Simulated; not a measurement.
# Ni4P4Tm2, PBE: a self-consistent calculation at fixed positions

Program: an electronic-structure code (development build), plane waves with its own PAW datasets. The cell matches entry 1538584 of the Crystallography Open Database, at 0.999 times its volume per atom.

## Input

Lengths are in Å, energies in eV and positions fractional. Keys for the starting density, mixing and convergence are left out.

```yaml
crystal:
  lattice:
    - [-1.91102743, 1.91102743, 4.65384918]
    - [1.91102743, -1.91102743, 4.65384918]
    - [3.82205487, 3.82205487, -9.30769835]
  atoms:
    - { symbol: Ni, position: [0.75, 0.25, 0.25], spin: 2.0 }
    - { symbol: Ni, position: [0.75, 0.25, 0.75], spin: 2.0 }
    - { symbol: Ni, position: [0.25, 0.75, 0.25], spin: 2.0 }
    - { symbol: Ni, position: [0.25, 0.75, 0.75], spin: 2.0 }
    - { symbol: P, position: [0.375, 0.375, 0.0], spin: 0.0 }
    - { symbol: P, position: [0.375, 0.375, 0.5], spin: 0.0 }
    - { symbol: P, position: [0.625, 0.625, 0.0], spin: 0.0 }
    - { symbol: P, position: [0.625, 0.625, 0.5], spin: 0.0 }
    - { symbol: Tm, position: [0.0, 0.0, 0.0], spin: 2.0 }
    - { symbol: Tm, position: [0.0, 0.0, 0.5], spin: 2.0 }
kpoints:
  mp_grid: { grid: [5, 5, 4], shift: [0.0, 0.0, 0.0] }
magnetization:
  spin_polarized: true
scf:
  occupations: { method: fermi_dirac }
hamiltonian:
  pseudopotentials: { kind: paw }
  xc: pbe
basis:
  ecutwfc: 420
```

## Result

- Free energy: -52214.5806 eV per cell, -5221.4581 eV per atom (its zero depends on the PAW datasets)
- Energy extrapolated to zero smearing: -52214.3321 eV per cell
- Valence electrons: 138
- k-points at the start of the run: 51 (the crystal's symmetry wasn't imposed)
- Spin: collinear
- Total spin moment of the cell: about 2.8 μB

Electrons near each atom are the smooth valence density's integral over a sphere (radii in Å: Ni 1.38, P 1.39, Tm 1.40). The spheres may overlap, only waves up to 11 Å⁻¹ are summed, and the values aren't ionic charges. The spin moments are the program's own, from other spheres that don't overlap.

| Atom | Electrons | Spin moment, μB |
|---|---|---|
| Ni 1 | 18.36 | 0.01 |
| Ni 2 | 18.36 | 0.01 |
| Ni 3 | 18.36 | 0.01 |
| Ni 4 | 18.36 | 0.01 |
| P 5 | 5.12 | 0.00 |
| P 6 | 5.12 | 0.00 |
| P 7 | 5.12 | 0.00 |
| P 8 | 5.12 | 0.00 |
| Tm 9 | 21.03 | 1.38 |
| Tm 10 | 21.03 | 1.38 |

Long-wave Fourier components of the smooth valence density, as its integral over the cell times exp(-iG·r), in electrons:

| h k l | d, Å | Re | Im |
|---|---|---|---|
| 1 1 -2 | 4.654 | -25.2 | 0.00 |
| 1 0 0 | 3.536 | 27.6 | 0.00 |
| 0 1 0 | 3.536 | 27.6 | 0.00 |
| 1 0 -2 | 3.536 | 27.6 | 0.00 |
| 0 1 -2 | 3.536 | 27.6 | 0.00 |
| 0 0 2 | 2.703 | -16.8 | 0.00 |
| 1 -1 0 | 2.703 | -16.8 | 0.00 |
| 1 2 -2 | 2.409 | 29.8 | 0.00 |
| 2 1 -2 | 2.409 | 29.8 | 0.00 |
| 2 1 -4 | 2.409 | 29.8 | 0.00 |
| 1 2 -4 | 2.409 | 29.8 | 0.00 |
| 1 1 0 | 2.337 | 73.7 | 0.00 |
| 1 1 -4 | 2.337 | 73.7 | 0.00 |
| 2 0 -2 | 2.337 | 73.7 | 0.00 |

This state isn't known to be the ground state. An open f shell has many self-consistent states, and a run often ends in a higher one.
